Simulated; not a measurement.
# Tl4Ti6, a composed functional: a self-consistent calculation at fixed positions

Program: an electronic-structure code (development build), plane waves with its own PAW datasets. The cell is a known structure type with other elements put in, at an estimated volume. It was generated, and needn't be a real material.

## Input

Lengths are in Å, energies in eV and positions fractional. Keys for the starting density, mixing and convergence are left out.

```yaml
crystal:
  lattice:
    - [5.7088912, 0.0, 0.0]
    - [0.0, 5.7088912, 0.0]
    - [0.0, 0.0, 5.7088912]
  atoms:
    - { symbol: Tl, position: [0.5, 0.5, 0.5] }
    - { symbol: Tl, position: [0.5, 0.0, 0.0] }
    - { symbol: Tl, position: [0.0, 0.0, 0.5] }
    - { symbol: Tl, position: [0.0, 0.5, 0.0] }
    - { symbol: Ti, position: [0.25, 0.75, 0.75] }
    - { symbol: Ti, position: [0.25, 0.75, 0.25] }
    - { symbol: Ti, position: [0.75, 0.25, 0.75] }
    - { symbol: Ti, position: [0.25, 0.25, 0.75] }
    - { symbol: Ti, position: [0.75, 0.25, 0.25] }
    - { symbol: Ti, position: [0.75, 0.75, 0.25] }
kpoints:
  mp_grid: { grid: [3, 3, 3], shift: [0.0, 0.0, 0.0] }
magnetization:
  spin_polarized: false
scf:
  occupations: { method: fermi_dirac }
  lower_state_search: "off"
hamiltonian:
  pseudopotentials: { kind: paw }
  xc: { exchange: r2scan, correlation: pbesol }
basis:
  ecutwfc: 500
```

## Result

- Free energy: -60923.3120 eV per cell, -6092.3312 eV per atom (its zero depends on the PAW datasets)
- Energy extrapolated to zero smearing: -60923.1376 eV per cell
- Valence electrons: 124
- k-points at the start of the run: 4
- Spin: not polarised

Electrons near each atom are the smooth valence density's integral over a sphere (radii in Å: Tl 1.40, Ti 1.40). The spheres may overlap, only waves up to 11 Å⁻¹ are summed, and the values aren't ionic charges.

| Atom | Electrons |
|---|---|
| Tl 1 | 12.18 |
| Tl 2 | 12.18 |
| Tl 3 | 12.18 |
| Tl 4 | 12.18 |
| Ti 5 | 11.40 |
| Ti 6 | 11.40 |
| Ti 7 | 11.40 |
| Ti 8 | 11.40 |
| Ti 9 | 11.40 |
| Ti 10 | 11.40 |

Long-wave Fourier components of the smooth valence density, as its integral over the cell times exp(-iG·r), in electrons:

| h k l | d, Å | Re | Im |
|---|---|---|---|
| 0 1 1 | 4.037 | 17.9 | 0.00 |
| 0 1 -1 | 4.037 | -17.9 | 0.00 |
| 1 0 1 | 4.037 | 17.9 | 0.00 |
| 1 0 -1 | 4.037 | -17.9 | 0.00 |
| 1 1 0 | 4.037 | 17.9 | 0.00 |
| 1 -1 0 | 4.037 | -17.9 | 0.00 |
| 1 1 1 | 3.296 | -30.5 | 0.00 |
| 1 1 -1 | 3.296 | -30.5 | 0.00 |
| 1 -1 1 | 3.296 | -30.5 | 0.00 |
| 1 -1 -1 | 3.296 | -30.5 | 0.00 |
| 0 0 2 | 2.854 | -15.8 | 0.00 |
| 0 2 0 | 2.854 | -15.8 | 0.00 |
| 2 0 0 | 2.854 | -15.8 | 0.00 |
| 1 1 2 | 2.331 | -11.1 | 0.00 |

This state isn't known to be the ground state.
